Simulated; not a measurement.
# CdAu, PBE: a self-consistent calculation at fixed positions

Program: an electronic-structure code (development build), plane waves with its own PAW datasets. The cell is a known structure type with other elements put in, at an estimated volume. It was generated, and needn't be a real material.

## Input

Lengths are in Å, energies in eV and positions fractional. Keys for the starting density, mixing and convergence are left out.

```yaml
crystal:
  lattice:
    - [3.095083, 0.0, 0.0]
    - [0.0, 3.095083, 0.0]
    - [0.0, 0.0, 3.711932]
  atoms:
    - { symbol: Cd, position: [0.0, 0.0, 0.0] }
    - { symbol: Au, position: [0.5, 0.5, 0.5] }
kpoints:
  mp_grid: { grid: [6, 6, 5], shift: [0.0, 0.0, 0.0] }
magnetization:
  spin_polarized: false
scf:
  occupations: { method: fermi_dirac }
  lower_state_search: "off"
hamiltonian:
  pseudopotentials: { kind: paw }
  xc: pbe
basis:
  ecutwfc: 420
```

## Result

- Free energy: -21404.0518 eV per cell, -10702.0259 eV per atom (its zero depends on the PAW datasets)
- Energy extrapolated to zero smearing: -21404.0415 eV per cell
- Valence electrons: 39
- k-points at the start of the run: 30
- Spin: not polarised

Electrons near each atom are the smooth valence density's integral over a sphere (radii in Å: Cd 1.40, Au 1.40). The spheres may overlap, only waves up to 11 Å⁻¹ are summed, and the values aren't ionic charges.

| Atom | Electrons |
|---|---|
| Cd 1 | 18.86 |
| Au 2 | 17.89 |

Long-wave Fourier components of the smooth valence density, as the integral over the cell of the density times exp(-iG·r), in electrons:

| h k l | d, Å | Re | Im |
|---|---|---|---|
| 0 0 1 | 3.712 | 1.47 | 0.00 |
| 0 1 0 | 3.095 | 1.69 | 0.00 |
| 1 0 0 | 3.095 | 1.69 | 0.00 |
| 0 1 1 | 2.377 | 20.2 | 0.00 |
| 0 1 -1 | 2.377 | 20.2 | 0.00 |
| 1 0 1 | 2.377 | 20.2 | 0.00 |
| 1 0 -1 | 2.377 | 20.2 | 0.00 |
| 1 1 0 | 2.189 | 18.4 | 0.00 |
| 1 -1 0 | 2.189 | 18.4 | 0.00 |
| 1 1 1 | 1.885 | 2.22 | 0.00 |
| 1 1 -1 | 1.885 | 2.22 | 0.00 |
| 1 -1 1 | 1.885 | 2.22 | 0.00 |
| 1 -1 -1 | 1.885 | 2.22 | 0.00 |
| 0 0 2 | 1.856 | 14.5 | 0.00 |

This state isn't known to be the ground state.
